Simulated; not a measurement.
# Ca4Hg4, PBE: a self-consistent calculation at fixed positions

Program: an electronic-structure code (development build), plane waves with its own PAW datasets. The cell is a known structure type with other elements put in, at an estimated volume. It was generated, and needn't be a real material.

## Input

Lengths are in Å, energies in eV and positions fractional. Keys for the starting density, mixing and convergence are left out.

```yaml
crystal:
  lattice:
    - [8.071238, 0.0, 0.0]
    - [0.0, 4.784295, 0.0]
    - [0.0, 0.0, 6.28466]
  atoms:
    - { symbol: Ca, position: [0.179, 0.25, 0.135] }
    - { symbol: Ca, position: [0.321, 0.75, 0.635] }
    - { symbol: Ca, position: [0.679, 0.25, 0.365] }
    - { symbol: Ca, position: [0.821, 0.75, 0.865] }
    - { symbol: Hg, position: [0.056, 0.25, 0.62] }
    - { symbol: Hg, position: [0.444, 0.75, 0.12] }
    - { symbol: Hg, position: [0.556, 0.25, 0.88] }
    - { symbol: Hg, position: [0.944, 0.75, 0.38] }
kpoints:
  mp_grid: { grid: [3, 4, 3], shift: [0.0, 0.0, 0.0] }
magnetization:
  spin_polarized: false
scf:
  occupations: { method: fermi_dirac }
  lower_state_search: "off"
hamiltonian:
  pseudopotentials: { kind: paw }
  xc: pbe
basis:
  ecutwfc: 420
```

## Result

- Free energy: -62525.2581 eV per cell, -7815.6573 eV per atom (its zero depends on the PAW datasets)
- Energy extrapolated to zero smearing: -62525.1536 eV per cell
- Valence electrons: 120
- k-points at the start of the run: 12
- Spin: not polarised

Electrons near each atom are the smooth valence density's integral over a sphere (radii in Å: Ca 1.40, Hg 1.40). The spheres may overlap, only waves up to 11 Å⁻¹ are summed, and the values aren't ionic charges.

| Atom | Electrons |
|---|---|
| Ca 1 | 8.34 |
| Ca 2 | 8.34 |
| Ca 3 | 8.34 |
| Ca 4 | 8.34 |
| Hg 5 | 18.62 |
| Hg 6 | 18.62 |
| Hg 7 | 18.62 |
| Hg 8 | 18.62 |

Long-wave Fourier components of the smooth valence density, as its integral over the cell times exp(-iG·r), in electrons:

| h k l | d, Å | Re | Im |
|---|---|---|---|
| 1 0 1 | 4.959 | -36.8 | 0.00 |
| 1 0 -1 | 4.959 | -36.8 | 0.00 |
| 2 0 0 | 4.036 | 29.2 | 0.00 |
| 0 1 1 | 3.807 | 20.7 | 0.00 |
| 0 1 -1 | 3.807 | -20.7 | 0.00 |
| 1 1 1 | 3.443 | -0.76 | 0.00 |
| 1 1 -1 | 3.443 | -0.76 | 0.00 |
| 1 -1 1 | 3.443 | 0.76 | 0.00 |
| 1 -1 -1 | 3.443 | 0.76 | 0.00 |
| 2 0 1 | 3.396 | 10.1 | 0.00 |
| 2 0 -1 | 3.396 | -10.1 | 0.00 |
| 0 0 2 | 3.142 | 0.19 | 0.00 |
| 2 1 0 | 3.085 | -50.7 | 0.00 |
| 2 -1 0 | 3.085 | 50.7 | 0.00 |

This state isn't known to be the ground state.
